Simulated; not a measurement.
# S4HgAl2, r2SCAN: a self-consistent calculation at fixed positions

Program: an electronic-structure code (development build), plane waves with its own PAW datasets. The cell is a crystal's, with a point defect. It was generated, and needn't be a real material. It carries a charge of +2 e.

## Input

Lengths are in Å, energies in eV and positions fractional. Keys for the starting density, mixing and convergence are left out.

```yaml
crystal:
  lattice:
    - [0.020717, 5.289712, -0.039695]
    - [5.713299, 0.020717, 0.080201]
    - [2.792039, 2.692321, -5.106165]
  atoms:
    - { symbol: S, position: [0.51378, 0.481601, 0.053198] }
    - { symbol: Hg, position: [0.957589, 0.006844, 0.073733] }
    - { symbol: Al, position: [0.693501, 0.26338, 0.538965] }
    - { symbol: Al, position: [0.369741, 0.394643, 0.727764] }
    - { symbol: S, position: [0.563779, 0.146845, 0.277282] }
    - { symbol: S, position: [0.92357, 0.826429, 0.732518] }
    - { symbol: S, position: [0.147283, 0.654508, 0.263953] }
kpoints:
  mp_grid: { grid: [4, 4, 4], shift: [0.5, 0.0, 0.0] }
magnetization:
  spin_polarized: false
scf:
  occupations: { method: fermi_dirac }
  lower_state_search: "off"
hamiltonian:
  pseudopotentials: { kind: paw }
  xc: r2scan
total_charge: 2
basis:
  ecutwfc: 500
```

## Result

- Free energy: -18540.3590 eV per cell, -2648.6227 eV per atom (its zero depends on the PAW datasets)
- Energy extrapolated to zero smearing: -18540.3077 eV per cell
- Valence electrons: 48
- k-points at the start of the run: 32
- Spin: not polarised

Electrons near each atom are the smooth valence density's integral over a sphere (radii in Å: S 1.32, Hg 1.40, Al 1.40). The spheres may overlap, only waves up to 11 Å⁻¹ are summed, and the values aren't ionic charges.

| Atom | Electrons |
|---|---|
| S 1 | 5.41 |
| Hg 2 | 18.71 |
| Al 3 | 2.01 |
| Al 4 | 1.94 |
| S 5 | 5.60 |
| S 6 | 4.93 |
| S 7 | 5.14 |

Long-wave Fourier components of the smooth valence density, as the integral over the cell of the density times exp(-iG·r), in electrons:

| h k l | d, Å | Re | Im |
|---|---|---|---|
| 0 0 1 | 5.124 | 15.7 | -11.3 |
| 0 1 0 | 5.051 | 13.2 | 0.33 |
| 0 1 1 | 4.929 | 7.80 | -4.92 |
| 1 0 1 | 4.729 | 9.71 | 1.10 |
| 1 0 0 | 4.672 | 12.6 | 5.07 |
| 1 1 1 | 3.896 | 19.0 | -6.31 |
| 1 -1 0 | 3.866 | 13.8 | -0.75 |
| 1 -1 1 | 3.132 | 16.1 | 5.33 |
| 1 1 0 | 3.114 | 15.8 | 11.4 |
| 1 1 2 | 3.089 | 11.4 | -17.8 |
| 1 -1 -1 | 3.042 | 12.0 | 2.50 |
| 0 1 -1 | 2.970 | 10.6 | 3.52 |
| 0 1 2 | 2.895 | 4.34 | -10.9 |
| 1 0 2 | 2.889 | 7.12 | -6.20 |

This state isn't known to be the ground state.
